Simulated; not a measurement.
# Ca2Au2Bi2, a composed functional: a self-consistent calculation at fixed positions

Program: an electronic-structure code (development build), plane waves with its own PAW datasets. The cell is strained, with displaced atoms. It was generated, and needn't be a real material.

## Input

Lengths are in Å, energies in eV and positions fractional. Keys for the starting density, mixing and convergence are left out.

```yaml
crystal:
  lattice:
    - [-3.492753, -0.022324, 3.497934]
    - [3.487074, 0.025912, 3.492255]
    - [0.048237, 6.961986, 0.003588]
  atoms:
    - { symbol: Ca, position: [0.001142, 0.978936, 0.985475] }
    - { symbol: Ca, position: [0.490942, 0.509066, 0.515657] }
    - { symbol: Au, position: [0.996471, 0.494006, 0.262838] }
    - { symbol: Au, position: [0.519375, 0.985467, 0.740237] }
    - { symbol: Bi, position: [0.979357, 0.9999, 0.500726] }
    - { symbol: Bi, position: [0.522952, 0.512368, 0.004898] }
kpoints:
  mp_grid: { grid: [2, 2, 2], shift: [0, 0, 0] }
magnetization:
  spin_polarized: false
scf:
  occupations: { method: fermi_dirac, width: 0.0189 }
hamiltonian:
  pseudopotentials: { kind: paw }
  xc: { exchange: pbe, correlation: pbe, exx: { coeff: 0.213 } }
basis:
  ecutwfc: 420
```

## Result

The hybrid ran on the mesh above. Its free energy and density were then corrected to a 4×4×3 mesh, by adding the change that a PBE run showed between the two meshes.

- Free energy: -54732.5488 eV per cell, -9122.0915 eV per atom (its zero depends on the PAW datasets)
- Valence electrons: 88
- k-points at the start of the run: 8
- Spin: not polarised

Electrons near each atom are the smooth valence density's integral over a sphere (radii in Å: Ca 1.40, Au 1.40, Bi 1.40). The spheres may overlap, only waves up to 11 Å⁻¹ are summed, and the values aren't ionic charges.

| Atom | Electrons |
|---|---|
| Ca 1 | 8.39 |
| Ca 2 | 8.43 |
| Au 3 | 17.87 |
| Au 4 | 17.93 |
| Bi 5 | 12.88 |
| Bi 6 | 12.87 |

Long-wave Fourier components of the smooth valence density, as the integral over the cell of the density times exp(-iG·r), in electrons:

| h k l | d, Å | Re | Im |
|---|---|---|---|
| 0 0 1 | 6.962 | -2.45 | 1.31 |
| 1 0 0 | 4.943 | 0.12 | 4.93 |
| 0 1 0 | 4.935 | -0.09 | 3.20 |
| 1 0 -1 | 4.048 | -5.64 | 28.8 |
| 0 1 1 | 4.046 | -8.61 | 30.4 |
| 1 0 1 | 4.013 | -8.31 | -28.0 |
| 0 1 -1 | 4.006 | -4.65 | -27.7 |
| 1 1 0 | 3.495 | 4.06 | -0.42 |
| 1 -1 0 | 3.490 | 4.48 | 3.44 |
| 0 0 2 | 3.481 | 4.37 | -0.22 |
| 1 -1 -1 | 3.137 | 4.14 | -4.39 |
| 1 1 1 | 3.125 | 0.35 | -1.23 |
| 1 1 -1 | 3.122 | 2.74 | -2.97 |
| 1 -1 1 | 3.103 | -0.65 | -2.06 |

This state isn't known to be the ground state.
